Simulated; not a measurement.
# VN, PBE: a self-consistent calculation at fixed positions

Program: an electronic-structure code (development build), plane waves with its own PAW datasets. The cell is a known structure type with other elements put in, at an estimated volume. It was generated, and needn't be a real material.

## Input

Lengths are in Å, energies in eV and positions fractional. Keys for the starting density, mixing and convergence are left out.

```yaml
crystal:
  lattice:
    - [0.0, 2.11222941, 2.11222941]
    - [2.11222941, 0.0, 2.11222941]
    - [2.11222941, 2.11222941, 0.0]
  atoms:
    - { symbol: V, position: [0.0, 0.0, 0.0], spin: 2.0 }
    - { symbol: "N", position: [0.5, 0.5, 0.5] }
kpoints:
  mp_grid: { grid: [7, 7, 7], shift: [0.0, 0.0, 0.0] }
magnetization:
  spin_polarized: true
scf:
  occupations: { method: fermi_dirac }
hamiltonian:
  pseudopotentials: { kind: paw }
  xc: pbe
basis:
  ecutwfc: 420
```

## Result

- Free energy: -3298.2873 eV per cell, -1649.1436 eV per atom (its zero depends on the PAW datasets)
- Energy extrapolated to zero smearing: -3298.2568 eV per cell
- Valence electrons: 18
- k-points at the start of the run: 20
- Spin: collinear, with every site's spin moment under 0.01 μB

Electrons near each atom are the smooth valence density's integral over a sphere (radii in Å: V 1.40, N 1.02). The spheres may overlap, only waves up to 11 Å⁻¹ are summed, and the values aren't ionic charges.

| Atom | Electrons |
|---|---|
| V 1 | 12.73 |
| N 2 | 4.98 |

Long-wave Fourier components of the smooth valence density, as its integral over the cell times exp(-iG·r), in electrons:

| h k l | d, Å | Re | Im |
|---|---|---|---|
| 0 0 1 | 2.439 | 4.23 | 0.00 |
| 0 1 0 | 2.439 | 4.23 | 0.00 |
| 1 0 0 | 2.439 | 4.23 | 0.00 |
| 1 1 1 | 2.439 | 4.23 | 0.00 |
| 0 1 1 | 2.112 | 8.31 | 0.00 |
| 1 0 1 | 2.112 | 8.31 | 0.00 |
| 1 1 0 | 2.112 | 8.31 | 0.00 |
| 0 1 -1 | 1.494 | 4.71 | 0.00 |
| 1 0 -1 | 1.494 | 4.71 | 0.00 |
| 1 1 2 | 1.494 | 4.71 | 0.00 |
| 1 2 1 | 1.494 | 4.71 | 0.00 |
| 1 -1 0 | 1.494 | 4.71 | 0.00 |
| 2 1 1 | 1.494 | 4.71 | 0.00 |
| 1 1 -1 | 1.274 | 2.06 | 0.00 |

This state isn't known to be the ground state.
